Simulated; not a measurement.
# Cl12Ga4, PBE: a self-consistent calculation at fixed positions

Program: an electronic-structure code (development build), plane waves with its own PAW datasets. The cell is a slab in vacuum. It was generated, and needn't be a real material.

## Input

Lengths are in Å, energies in eV and positions fractional. Keys for the starting density, mixing and convergence are left out.

```yaml
crystal:
  lattice:
    - [11.308976, 0.0, 0.0]
    - [-3.947798, -9.067726, 0.0]
    - [0.0, 0.0, 21.08174991]
  atoms:
    - { symbol: Cl, position: [0.260536, 0.995464, 0.47769647] }
    - { symbol: Cl, position: [0.306918, 0.672393, 0.42757103] }
    - { symbol: Cl, position: [0.849319, 0.303055, 0.53198164] }
    - { symbol: Cl, position: [0.82364, 0.652904, 0.57477289] }
    - { symbol: Cl, position: [0.954692, 0.658475, 0.41659524] }
    - { symbol: Cl, position: [0.587614, 0.972249, 0.48345925] }
    - { symbol: Cl, position: [0.139551, 0.63579, 0.58626974] }
    - { symbol: Cl, position: [0.518746, 0.317311, 0.53285672] }
    - { symbol: Ga, position: [0.066669, 0.905599, 0.42413692] }
    - { symbol: Ga, position: [0.553543, 0.914366, 0.57886991] }
    - { symbol: Ga, position: [0.050473, 0.427122, 0.57727623] }
    - { symbol: Ga, position: [0.55742, 0.375114, 0.43883401] }
    - { symbol: Cl, position: [0.91306, 0.968005, 0.47000181] }
    - { symbol: Cl, position: [0.621968, 0.697344, 0.41373026] }
    - { symbol: Cl, position: [0.181826, 0.294896, 0.53504883] }
    - { symbol: Cl, position: [0.47198, 0.663601, 0.58266624] }
kpoints:
  mp_grid: { grid: [2, 2, 1], shift: [0.0, 0.0, 0.0] }
magnetization:
  spin_polarized: false
scf:
  occupations: { method: fermi_dirac }
hamiltonian:
  pseudopotentials: { kind: paw }
  xc: pbe
basis:
  ecutwfc: 420
efield:
  axis: 3
  dipole_correction: true
```

## Result

- Free energy: -28090.5397 eV per cell, -1755.6587 eV per atom (its zero depends on the PAW datasets)
- Energy extrapolated to zero smearing: -28090.2041 eV per cell
- Valence electrons: 136
- k-points at the start of the run: 4
- Spin: not polarised

Electrons near each atom are the smooth valence density's integral over a sphere (radii in Å: Cl 1.28, Ga 1.40). The spheres may overlap, only waves up to 11 Å⁻¹ are summed, and the values aren't ionic charges.

| Atom | Electrons |
|---|---|
| Cl 1 | 6.11 |
| Cl 2 | 5.93 |
| Cl 3 | 6.12 |
| Cl 4 | 5.95 |
| Cl 5 | 6.11 |
| Cl 6 | 6.20 |
| Cl 7 | 6.38 |
| Cl 8 | 6.25 |
| Ga 9 | 11.84 |
| Ga 10 | 11.94 |
| Ga 11 | 12.27 |
| Ga 12 | 11.81 |
| Cl 13 | 6.10 |
| Cl 14 | 5.94 |
| Cl 15 | 6.07 |
| Cl 16 | 6.09 |

Long-wave Fourier components of the smooth valence density, as its integral over the cell times exp(-iG·r), in electrons:

| h k l | d, Å | Re | Im |
|---|---|---|---|
| 0 0 1 | 21.082 | -123 | 2.74 |
| 0 0 2 | 10.541 | 88.2 | -4.38 |
| 1 0 0 | 10.369 | -0.66 | -0.01 |
| 1 0 1 | 9.304 | 1.44 | -0.75 |
| 1 0 -1 | 9.304 | 0.58 | 0.53 |
| 0 1 0 | 9.068 | -6.75 | 16.8 |
| 1 -1 0 | 8.780 | -4.88 | -1.38 |
| 0 1 1 | 8.330 | 8.93 | -19.3 |
| 0 1 -1 | 8.330 | 0.21 | -5.57 |
| 1 -1 1 | 8.105 | -12.8 | -11.6 |
| 1 -1 -1 | 8.105 | 20.8 | 15.2 |
| 1 0 2 | 7.392 | -2.36 | 1.24 |
| 1 0 -2 | 7.392 | -1.56 | -0.38 |
| 0 0 3 | 7.027 | -42.5 | 4.27 |

This state isn't known to be the ground state.
